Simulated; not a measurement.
# Ag4C2, PBE0: a self-consistent calculation at fixed positions

Program: an electronic-structure code (development build), plane waves with its own PAW datasets. The cell is a known structure type with other elements put in, then strained and with its atoms displaced. It was generated, and needn't be a real material.

## Input

Lengths are in Å, energies in eV and positions fractional. Keys for the starting density, mixing and convergence are left out.

```yaml
crystal:
  lattice:
    - [5.317835, 0.124528, 0.112706]
    - [0.112635, 4.736179, 0.014639]
    - [0.067667, 0.009717, 3.222086]
  atoms:
    - { symbol: Ag, position: [0.685853, 0.235349, 0.989079] }
    - { symbol: Ag, position: [0.332726, 0.75181, 0.992528] }
    - { symbol: Ag, position: [0.162339, 0.223776, 0.530078] }
    - { symbol: Ag, position: [0.857797, 0.737031, 0.468643] }
    - { symbol: C, position: [0.976029, 0.99201, 0.97028] }
    - { symbol: C, position: [0.480798, 0.497481, 0.473864] }
kpoints:
  mp_grid: { grid: [2, 2, 4], shift: [0, 0, 0] }
magnetization:
  spin_polarized: false
scf:
  occupations: { method: fermi_dirac }
hamiltonian:
  pseudopotentials: { kind: paw }
  xc: pbe0
basis:
  ecutwfc: 420
```

## Result

The hybrid ran on the mesh above. Its free energy and density were then corrected to a 4×4×6 mesh, by adding the change that a PBE run showed between the two meshes.

- Free energy: -30864.0445 eV per cell, -5144.0074 eV per atom (its zero depends on the PAW datasets)
- Valence electrons: 84
- k-points at the start of the run: 12
- Spin: not polarised

Electrons near each atom are the smooth valence density's integral over a sphere (radii in Å: Ag 1.40, C 1.06). The spheres may overlap, only waves up to 11 Å⁻¹ are summed, and the values aren't ionic charges.

| Atom | Electrons |
|---|---|
| Ag 1 | 18.52 |
| Ag 2 | 18.39 |
| Ag 3 | 18.39 |
| Ag 4 | 18.35 |
| C 5 | 3.94 |
| C 6 | 3.61 |

Long-wave Fourier components of the smooth valence density, as its integral over the cell times exp(-iG·r), in electrons:

| h k l | d, Å | Re | Im |
|---|---|---|---|
| 1 0 0 | 5.310 | 4.29 | -0.24 |
| 0 1 0 | 4.732 | 2.94 | 0.34 |
| 1 1 0 | 3.618 | 7.61 | -0.86 |
| 1 -1 0 | 3.453 | 2.85 | -1.24 |
| 0 0 1 | 3.220 | 0.45 | 1.49 |
| 1 0 1 | 2.806 | -16.5 | 1.90 |
| 1 0 -1 | 2.703 | -22.7 | 2.12 |
| 0 1 1 | 2.668 | 8.77 | 1.43 |
| 0 1 -1 | 2.656 | -0.45 | -1.20 |
| 2 0 0 | 2.655 | -17.6 | 3.66 |
| 1 1 1 | 2.445 | 37.2 | 2.07 |
| 1 -1 1 | 2.384 | -37.7 | 4.34 |
| 1 1 -1 | 2.368 | 31.4 | -0.55 |
| 0 2 0 | 2.366 | -36.9 | -6.43 |

This state isn't known to be the ground state.
